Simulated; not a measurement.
# RbGdS2, a composed functional +U: a self-consistent calculation at fixed positions

Program: an electronic-structure code (development build), plane waves with its own PAW datasets. The cell matches entry 4004090 of the Crystallography Open Database, at 1.030 times its volume per atom.

## Input

Lengths are in Å, energies in eV and positions fractional. Keys for the starting density, mixing and convergence are left out.

```yaml
crystal:
  lattice:
    - [2.06880463, 1.19443212, 7.69971912]
    - [-2.06880463, 1.19443212, 7.69971912]
    - [0.0, -2.38885415, 7.69971912]
  atoms:
    - { symbol: Rb, position: [0.0, 0.0, 0.0] }
    - { symbol: Gd, position: [0.5, 0.5, 0.5] }
    - { symbol: S, position: [0.2324, 0.2324, 0.2324] }
    - { symbol: S, position: [0.7676, 0.7676, 0.7676] }
kpoints:
  mp_grid: { grid: [5, 5, 5], shift: [0.0, 0.0, 0.0] }
magnetization:
  spin_polarized: false
scf:
  occupations: { method: gaussian, width: 0.0385 }
hamiltonian:
  pseudopotentials: { kind: paw }
  xc: { exchange: { pbe: 0.69, rpbe: 0.31 }, correlation: pbe }
  hubbard:
    projectors: all-electron-ortho-atomic
    sites: [{ species: Gd, l: f, u_eff: 7.26 }]
basis:
  ecutwfc: 420
```

## Result

- Free energy: -14408.9063 eV per cell, -3602.2266 eV per atom (its zero depends on the PAW datasets)
- Energy extrapolated to zero smearing: -14408.9034 eV per cell
- Valence electrons: 39
- k-points at the start of the run: 63 (the crystal's symmetry wasn't imposed)
- Spin: not polarised

Electrons near each atom are the smooth valence density's integral over a sphere (radii in Å: Rb 1.40, Gd 1.40, S 1.32). The spheres may overlap, only waves up to 11 Å⁻¹ are summed, and the values aren't ionic charges.

| Atom | Electrons |
|---|---|
| Rb 1 | 7.48 |
| Gd 2 | 15.82 |
| S 3 | 5.32 |
| S 4 | 5.32 |

Eigenvalues of the Hubbard occupation matrices (for one spin):

- Gd 2 4f: 0.00 0.00 0.00 0.78 0.99 0.99 1.00

Long-wave Fourier components of the smooth valence density, as its integral over the cell times exp(-iG·r), in electrons:

| h k l | d, Å | Re | Im |
|---|---|---|---|
| 1 1 1 | 7.700 | -12.0 | 0.00 |
| 2 2 2 | 3.850 | 11.9 | 0.00 |
| 0 0 1 | 3.541 | -6.10 | 0.00 |
| 0 1 0 | 3.541 | -6.10 | 0.00 |
| 1 0 0 | 3.541 | -6.10 | 0.00 |
| 1 1 0 | 3.422 | 10.1 | 0.00 |
| 0 1 1 | 3.422 | 10.1 | 0.00 |
| 1 0 1 | 3.422 | 10.1 | 0.00 |
| 1 1 2 | 3.045 | 19.9 | 0.00 |
| 1 2 1 | 3.045 | 19.9 | 0.00 |
| 2 1 1 | 3.045 | 19.9 | 0.00 |
| 2 2 1 | 2.831 | -3.68 | 0.00 |
| 1 2 2 | 2.831 | -3.68 | 0.00 |
| 2 1 2 | 2.831 | -3.68 | 0.00 |

This state isn't known to be the ground state.
